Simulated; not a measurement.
# B2N4Li6, a composed functional: a self-consistent calculation at fixed positions

Program: an electronic-structure code (development build), plane waves with its own PAW datasets. The cell is a slab in vacuum. It was generated, and needn't be a real material.

## Input

Lengths are in Å, energies in eV and positions fractional. Keys for the starting density, mixing and convergence are left out.

```yaml
crystal:
  lattice:
    - [4.655192, 0.0, 0.0]
    - [0.054756, 5.244407, 0.0]
    - [0.0, 0.0, 20.83291464]
  atoms:
    - { symbol: B, position: [0.969504, 0.039938, 0.41399665] }
    - { symbol: B, position: [0.531084, 0.492236, 0.52149365] }
    - { symbol: "N", position: [0.296579, 0.473843, 0.48290083] }
    - { symbol: "N", position: [0.785329, 0.044244, 0.45249656] }
    - { symbol: "N", position: [0.716956, 0.517147, 0.56430018] }
    - { symbol: "N", position: [0.22591, 0.013843, 0.5919918] }
    - { symbol: Li, position: [0.498991, 0.234299, 0.40992324] }
    - { symbol: Li, position: [0.489, 0.718899, 0.4080082] }
    - { symbol: Li, position: [0.014843, 0.242286, 0.51856104] }
    - { symbol: Li, position: [0.997917, 0.757276, 0.53079392] }
    - { symbol: Li, position: [0.021183, 0.497746, 0.41092437] }
    - { symbol: Li, position: [0.47137, 0.033508, 0.52787838] }
kpoints:
  mp_grid: { grid: [4, 4, 1], shift: [0.0, 0.0, 0.0] }
magnetization:
  spin_polarized: false
scf:
  occupations: { method: gaussian, width: 0.0564 }
  lower_state_search: "off"
hamiltonian:
  pseudopotentials: { kind: paw }
  xc: { exchange: { b88: 0.34, rpbe: 0.66 }, correlation: pbe }
efield:
  axis: 3
  dipole_correction: true
basis:
  ecutwfc: 420
```

## Result

- Free energy: -3083.3319 eV per cell, -256.9443 eV per atom (its zero depends on the PAW datasets)
- Energy extrapolated to zero smearing: -3083.3126 eV per cell
- Valence electrons: 44
- k-points at the start of the run: 10
- Spin: not polarised

Electrons near each atom are the smooth valence density's integral over a sphere (radii in Å: B 1.15, N 1.02, Li 1.40). The spheres may overlap, only waves up to 11 Å⁻¹ are summed, and the values aren't ionic charges.

| Atom | Electrons |
|---|---|
| B 1 | 4.07 |
| B 2 | 4.72 |
| N 3 | 5.07 |
| N 4 | 5.30 |
| N 5 | 5.05 |
| N 6 | 4.33 |
| Li 7 | 3.16 |
| Li 8 | 2.62 |
| Li 9 | 3.43 |
| Li 10 | 3.11 |
| Li 11 | 2.85 |
| Li 12 | 3.38 |

Long-wave Fourier components of the smooth valence density, as its integral over the cell times exp(-iG·r), in electrons:

| h k l | d, Å | Re | Im |
|---|---|---|---|
| 0 0 1 | 20.833 | -40.0 | -1.60 |
| 0 0 2 | 10.416 | 29.6 | 2.31 |
| 0 0 3 | 6.944 | -16.4 | -1.81 |
| 0 1 0 | 5.244 | -0.24 | -3.26 |
| 0 0 4 | 5.208 | 4.31 | 0.43 |
| 0 1 1 | 5.086 | -0.13 | 3.16 |
| 0 1 -1 | 5.086 | 1.61 | 2.97 |
| 0 1 2 | 4.684 | -0.39 | -2.37 |
| 0 1 -2 | 4.684 | -3.57 | -2.74 |
| 1 0 0 | 4.655 | -0.27 | -0.31 |
| 1 0 1 | 4.543 | 1.60 | 0.02 |
| 1 0 -1 | 4.543 | -0.94 | 0.14 |
| 1 0 2 | 4.250 | -2.39 | 0.49 |
| 1 0 -2 | 4.250 | 1.54 | 0.31 |

This state isn't known to be the ground state.
